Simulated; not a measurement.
# Tb2, LDA: a self-consistent calculation at fixed positions

Program: an electronic-structure code (development build), plane waves with its own PAW datasets. The cell is a known structure type with other elements put in, at an estimated volume. It was generated, and needn't be a real material.

## Input

Lengths are in Å, energies in eV and positions fractional. Keys for the starting density, mixing and convergence are left out.

```yaml
crystal:
  lattice:
    - [3.007332, 0.0, 0.0]
    - [1.503666, -3.091512, 0.0]
    - [0.0, 0.0, -5.213901]
  atoms:
    - { symbol: Tb, position: [0.105, 0.79, 0.75] }
    - { symbol: Tb, position: [0.895, 0.21, 0.25] }
kpoints:
  mp_grid: { grid: [7, 6, 4], shift: [0.0, 0.5, 0.0] }
magnetization:
  spin_polarized: false
scf:
  occupations: { method: gaussian, width: 0.0421 }
  lower_state_search: "off"
hamiltonian:
  pseudopotentials: { kind: paw }
  xc: lda
basis:
  ecutwfc: 420
```

## Result

- Free energy: -19457.6430 eV per cell, -9728.8215 eV per atom (its zero depends on the PAW datasets)
- Energy extrapolated to zero smearing: -19457.6158 eV per cell
- Valence electrons: 38
- k-points at the start of the run: 63
- Spin: not polarised

Electrons near each atom are the smooth valence density's integral over a sphere (radii in Å: Tb 1.40). The spheres may overlap, only waves up to 11 Å⁻¹ are summed, and the values aren't ionic charges.

| Atom | Electrons |
|---|---|
| Tb 1 | 17.16 |
| Tb 2 | 17.16 |

Long-wave Fourier components of the smooth valence density, as its integral over the cell times exp(-iG·r), in electrons:

| h k l | d, Å | Re | Im |
|---|---|---|---|
| 0 1 0 | 3.091 | 5.96 | 0.00 |
| 1 0 0 | 2.704 | 16.9 | 0.00 |
| 1 1 0 | 2.704 | 16.9 | 0.00 |
| 0 1 1 | 2.659 | -20.4 | 0.00 |
| 0 1 -1 | 2.659 | 20.4 | 0.00 |
| 0 0 2 | 2.607 | -20.6 | 0.00 |
| 1 0 1 | 2.401 | 11.7 | 0.00 |
| 1 0 -1 | 2.401 | -11.7 | 0.00 |
| 1 1 1 | 2.401 | -11.7 | 0.00 |
| 1 1 -1 | 2.401 | 11.7 | 0.00 |
| 0 1 2 | 1.993 | -3.78 | 0.00 |
| 0 1 -2 | 1.993 | -3.78 | 0.00 |
| 1 0 2 | 1.877 | -11.1 | 0.00 |
| 1 0 -2 | 1.877 | -11.1 | 0.00 |

This state isn't known to be the ground state.
